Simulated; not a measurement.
# Mg3Tl3Sn3, r2SCAN: a self-consistent calculation at fixed positions

Program: an electronic-structure code (development build), plane waves with its own PAW datasets. The cell is a known structure type with other elements put in, at an estimated volume. It was generated, and needn't be a real material.

## Input

Lengths are in Å, energies in eV and positions fractional. Keys for the starting density, mixing and convergence are left out.

```yaml
crystal:
  lattice:
    - [3.756808, 6.50698, 0.0]
    - [-3.756808, 6.50698, 0.0]
    - [0.0, 0.0, 4.598341]
  atoms:
    - { symbol: Mg, position: [0.7561, 0.2439, 0.5] }
    - { symbol: Mg, position: [0.2439, 0.0, 0.5] }
    - { symbol: Mg, position: [0.0, 0.7561, 0.5] }
    - { symbol: Tl, position: [0.0, 0.0, 0.0] }
    - { symbol: Tl, position: [0.6667, 0.6666, 0.5] }
    - { symbol: Tl, position: [0.3333, 0.3334, 0.5] }
    - { symbol: Sn, position: [0.42431, 0.57569, 0.0] }
    - { symbol: Sn, position: [0.57569, 0.0, 0.0] }
    - { symbol: Sn, position: [0.0, 0.42431, 0.0] }
kpoints:
  mp_grid: { grid: [3, 3, 4], shift: [0.0, 0.0, 0.5] }
magnetization:
  spin_polarized: false
scf:
  occupations: { method: fermi_dirac }
  lower_state_search: "off"
hamiltonian:
  pseudopotentials: { kind: paw }
  xc: r2scan
basis:
  ecutwfc: 500
```

## Result

- Free energy: -58269.8155 eV per cell, -6474.4239 eV per atom (its zero depends on the PAW datasets)
- Energy extrapolated to zero smearing: -58269.7637 eV per cell
- Valence electrons: 111
- k-points at the start of the run: 8
- Spin: not polarised

Electrons near each atom are the smooth valence density's integral over a sphere (radii in Å: Mg 1.40, Tl 1.40, Sn 1.40). The spheres may overlap, only waves up to 11 Å⁻¹ are summed, and the values aren't ionic charges.

| Atom | Electrons |
|---|---|
| Mg 1 | 8.86 |
| Mg 2 | 8.86 |
| Mg 3 | 8.86 |
| Tl 4 | 11.48 |
| Tl 5 | 11.41 |
| Tl 6 | 11.41 |
| Sn 7 | 12.11 |
| Sn 8 | 12.11 |
| Sn 9 | 12.11 |

Long-wave Fourier components of the smooth valence density, as its integral over the cell times exp(-iG·r), in electrons:

| h k l | d, Å | Re | Im |
|---|---|---|---|
| 0 1 0 | 6.507 | 0.21 | 0.00 |
| 1 0 0 | 6.507 | 0.22 | 0.00 |
| 1 1 0 | 6.507 | 0.22 | 0.00 |
| 0 0 1 | 4.598 | -2.26 | 0.00 |
| 1 2 0 | 3.757 | 6.98 | 1.82 |
| 1 -1 0 | 3.757 | 6.98 | 1.82 |
| 2 1 0 | 3.757 | 6.98 | -1.82 |
| 0 1 1 | 3.755 | 1.24 | 0.00 |
| 0 1 -1 | 3.755 | 1.24 | 0.00 |
| 1 0 1 | 3.755 | 1.23 | 0.00 |
| 1 0 -1 | 3.755 | 1.23 | 0.00 |
| 1 1 1 | 3.755 | 1.23 | 0.00 |
| 1 1 -1 | 3.755 | 1.23 | 0.00 |
| 0 2 0 | 3.253 | 11.7 | 0.00 |

This state isn't known to be the ground state.
